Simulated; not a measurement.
# Li2S2Cu2F2, PBE with spin-orbit coupling: a self-consistent calculation at fixed positions

Program: an electronic-structure code (development build), plane waves with its own PAW datasets. The cell is a known structure type with other elements put in, then strained and with its atoms displaced. It was generated, and needn't be a real material.

## Input

Lengths are in Å, energies in eV and positions fractional. Keys for the starting density, mixing and convergence are left out.

```yaml
crystal:
  lattice:
    - [3.530173, 0.029136, 0.033081]
    - [0.029136, 3.647266, 0.019158]
    - [0.072409, 0.041933, 7.947714]
  atoms:
    - { symbol: Li, position: [0.239098, 0.271966, 0.167108] }
    - { symbol: Li, position: [0.736745, 0.74277, 0.828716] }
    - { symbol: S, position: [0.236582, 0.254783, 0.666748] }
    - { symbol: S, position: [0.745923, 0.752478, 0.329034] }
    - { symbol: Cu, position: [0.241034, 0.745808, 0.003224], spin: 1, spin_axis: [0.00911, 0.00528, 0.99994] }
    - { symbol: Cu, position: [0.743957, 0.27594, 0.998996], spin: 1, spin_axis: [0.00911, 0.00528, 0.99994] }
    - { symbol: F, position: [0.236047, 0.762597, 0.499857] }
    - { symbol: F, position: [0.717274, 0.249386, 0.507626] }
kpoints:
  mp_grid: { grid: [5, 5, 3], shift: [0.5, 0.5, 0.5] }
magnetization:
  noncollinear: true
  spin_orbit: true
scf:
  occupations: { method: fermi_dirac }
hamiltonian:
  pseudopotentials: { kind: paw_fr }
  xc: pbe
basis:
  ecutwfc: 420
```

## Result

- Free energy: -17073.9986 eV per cell, -2134.2498 eV per atom (its zero depends on the PAW datasets)
- Energy extrapolated to zero smearing: -17073.9161 eV per cell
- Valence electrons: 70
- k-points at the start of the run: 75
- Spin: spinor wavefunctions, with every site's spin moment under 0.01 μB

Electrons near each atom are the smooth valence density's integral over a sphere (radii in Å: Li 1.40, S 1.32, Cu 1.40, F 0.96). The spheres may overlap, only waves up to 11 Å⁻¹ are summed, and the values aren't ionic charges.

| Atom | Electrons |
|---|---|
| Li 1 | 3.32 |
| Li 2 | 3.24 |
| S 3 | 4.93 |
| S 4 | 4.91 |
| Cu 5 | 18.57 |
| Cu 6 | 18.57 |
| F 7 | 6.61 |
| F 8 | 6.61 |

Long-wave Fourier components of the smooth valence density, as its integral over the cell times exp(-iG·r), in electrons:

| h k l | d, Å | Re | Im |
|---|---|---|---|
| 0 0 1 | 7.946 | 20.3 | 0.01 |
| 0 0 2 | 3.973 | 38.1 | -1.15 |
| 0 1 0 | 3.647 | -2.94 | 0.23 |
| 1 0 0 | 3.529 | -0.23 | -0.07 |
| 0 1 1 | 3.327 | -1.10 | 0.25 |
| 0 1 -1 | 3.301 | -5.89 | 0.18 |
| 1 0 1 | 3.248 | 1.82 | 0.05 |
| 1 0 -1 | 3.204 | -0.10 | 0.19 |
| 0 1 2 | 2.700 | -8.14 | 0.22 |
| 0 1 -2 | 2.673 | 3.96 | -0.20 |
| 1 0 2 | 2.663 | -6.86 | -0.63 |
| 0 0 3 | 2.649 | 17.8 | 0.16 |
| 1 0 -2 | 2.615 | 5.99 | 0.13 |
| 1 1 0 | 2.557 | 29.5 | 0.29 |

This state isn't known to be the ground state.
